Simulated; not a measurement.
# Ce2Pt2Si4, r2SCAN: a self-consistent calculation at fixed positions

Program: an electronic-structure code (development build), plane waves with its own PAW datasets. The cell is a slab in vacuum. It was generated, and needn't be a real material.

## Input

Lengths are in Å, energies in eV and positions fractional. Keys for the starting density, mixing and convergence are left out.

```yaml
crystal:
  lattice:
    - [4.244135, 0.0, 0.0]
    - [-0.058699, 8.440872, 0.0]
    - [0.0, 0.0, 20.44004713]
  atoms:
    - { symbol: Ce, position: [0.240364, 0.848957, 0.50101641], spin: 1.0 }
    - { symbol: Ce, position: [0.753362, 0.255068, 0.45229153], spin: 1.0 }
    - { symbol: Pt, position: [0.225224, 0.465272, 0.5362373] }
    - { symbol: Pt, position: [0.758813, 0.648159, 0.41585031] }
    - { symbol: Si, position: [0.25859, 0.520656, 0.42577055] }
    - { symbol: Si, position: [0.756132, 0.584868, 0.52449551] }
    - { symbol: Si, position: [0.228032, 0.197587, 0.56902839] }
    - { symbol: Si, position: [0.753536, 0.042067, 0.58414969] }
kpoints:
  mp_grid: { grid: [4, 2, 1], shift: [0.5, 0.0, 0.0] }
magnetization:
  spin_polarized: true
scf:
  occupations: { method: fermi_dirac }
hamiltonian:
  pseudopotentials: { kind: paw }
  xc: r2scan
efield:
  axis: 3
  dipole_correction: true
basis:
  ecutwfc: 500
```

## Result

- Free energy: -40809.9317 eV per cell, -5101.2415 eV per atom (its zero depends on the PAW datasets)
- Energy extrapolated to zero smearing: -40809.8158 eV per cell
- Valence electrons: 76
- k-points at the start of the run: 4
- Spin: collinear
- Total spin moment of the cell: about 2.7 μB

Electrons near each atom are the smooth valence density's integral over a sphere (radii in Å: Ce 1.40, Pt 1.40, Si 1.40). The spheres may overlap, only waves up to 11 Å⁻¹ are summed, and the values aren't ionic charges. The spin moments are the program's own, from other spheres that don't overlap.

| Atom | Electrons | Spin moment, μB |
|---|---|---|
| Ce 1 | 9.27 | 1.02 |
| Ce 2 | 9.29 | 1.15 |
| Pt 3 | 17.38 | 0.01 |
| Pt 4 | 17.21 | -0.01 |
| Si 5 | 3.72 | -0.01 |
| Si 6 | 3.83 | 0.00 |
| Si 7 | 3.34 | -0.01 |
| Si 8 | 3.10 | 0.03 |

Long-wave Fourier components of the smooth valence density, as the integral over the cell of the density times exp(-iG·r), in electrons:

| h k l | d, Å | Re | Im |
|---|---|---|---|
| 0 0 1 | 20.440 | -69.8 | -5.83 |
| 0 0 2 | 10.220 | 53.3 | 9.24 |
| 0 1 0 | 8.441 | -22.8 | 6.08 |
| 0 1 1 | 7.802 | 27.2 | -0.40 |
| 0 1 -1 | 7.802 | 14.6 | -9.76 |
| 0 0 3 | 6.813 | -32.2 | -8.83 |
| 0 1 2 | 6.508 | -26.0 | -4.31 |
| 0 1 -2 | 6.508 | -5.56 | 9.28 |
| 0 1 3 | 5.302 | 19.2 | 5.80 |
| 0 1 -3 | 5.302 | -1.62 | -4.48 |
| 0 0 4 | 5.110 | 12.6 | 4.70 |
| 0 1 4 | 4.371 | -9.07 | -3.44 |
| 0 1 -4 | 4.371 | 5.41 | -2.79 |
| 1 0 0 | 4.244 | 3.84 | 0.14 |

This state isn't known to be the ground state. An open f shell has many self-consistent states, and a run often ends in a higher one.
